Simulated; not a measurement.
# RbO10Au, PBE: a self-consistent calculation at fixed positions

Program: an electronic-structure code (development build), plane waves with its own PAW datasets. The cell is a known structure type with other elements put in, then strained and with its atoms displaced. It was generated, and needn't be a real material.

## Input

Lengths are in Å, energies in eV and positions fractional. Keys for the starting density, mixing and convergence are left out.

```yaml
crystal:
  lattice:
    - [3.923291, 0.006302, -0.062518]
    - [1.313478, 4.333773, 0.160365]
    - [0.099908, 2.247991, 8.408657]
  atoms:
    - { symbol: Rb, position: [0.970824, 0.458152, 0.014041] }
    - { symbol: O, position: [0.304629, 0.941534, 0.864432] }
    - { symbol: O, position: [0.695448, 0.083746, 0.122815] }
    - { symbol: O, position: [0.220337, 0.192544, 0.61564] }
    - { symbol: O, position: [0.811357, 0.70897, 0.430799] }
    - { symbol: O, position: [0.531271, 0.378667, 0.746958] }
    - { symbol: O, position: [0.473161, 0.619963, 0.240586] }
    - { symbol: O, position: [0.459041, 0.1336, 0.727882] }
    - { symbol: O, position: [0.562825, 0.88416, 0.27759] }
    - { symbol: O, position: [0.274569, 0.06359, 0.307549] }
    - { symbol: O, position: [0.720691, 0.919838, 0.679644] }
    - { symbol: Au, position: [0.998688, 0.981569, 0.500651] }
kpoints:
  mp_grid: { grid: [5, 4, 2], shift: [0.0, 0.5, 0.5] }
magnetization:
  spin_polarized: false
scf:
  occupations: { method: fermi_dirac }
  lower_state_search: "off"
hamiltonian:
  pseudopotentials: { kind: paw }
  xc: pbe
basis:
  ecutwfc: 420
```

## Result

- Free energy: -22053.1276 eV per cell, -1837.7606 eV per atom (its zero depends on the PAW datasets)
- Energy extrapolated to zero smearing: -22053.1086 eV per cell
- Valence electrons: 88
- k-points at the start of the run: 20
- Spin: not polarised

Electrons near each atom are the smooth valence density's integral over a sphere (radii in Å: Rb 1.40, O 0.95, Au 1.40). The spheres may overlap, only waves up to 11 Å⁻¹ are summed, and the values aren't ionic charges.

| Atom | Electrons |
|---|---|
| Rb 1 | 7.56 |
| O 2 | 5.53 |
| O 3 | 5.46 |
| O 4 | 6.14 |
| O 5 | 5.68 |
| O 6 | 5.89 |
| O 7 | 5.55 |
| O 8 | 6.63 |
| O 9 | 6.11 |
| O 10 | 6.03 |
| O 11 | 5.92 |
| Au 12 | 18.53 |

Long-wave Fourier components of the smooth valence density, as its integral over the cell times exp(-iG·r), in electrons:

| h k l | d, Å | Re | Im |
|---|---|---|---|
| 0 0 1 | 8.308 | -17.1 | 0.92 |
| 0 1 1 | 4.244 | -7.11 | -2.67 |
| 0 0 2 | 4.154 | -2.67 | -3.43 |
| 0 1 0 | 4.138 | 26.4 | -0.26 |
| 1 0 0 | 3.738 | -1.43 | 1.47 |
| 1 0 -1 | 3.535 | -14.9 | 0.90 |
| 0 1 2 | 3.500 | -8.34 | 1.60 |
| 0 1 -1 | 3.329 | -25.6 | -6.03 |
| 1 1 0 | 3.322 | -4.26 | -1.95 |
| 1 0 1 | 3.295 | -6.74 | -0.78 |
| 1 1 1 | 3.265 | -12.4 | -3.19 |
| 1 1 -1 | 2.931 | 1.89 | -1.58 |
| 1 0 -2 | 2.918 | 26.1 | 3.10 |
| 1 1 2 | 2.817 | 17.5 | 0.28 |

This state isn't known to be the ground state.
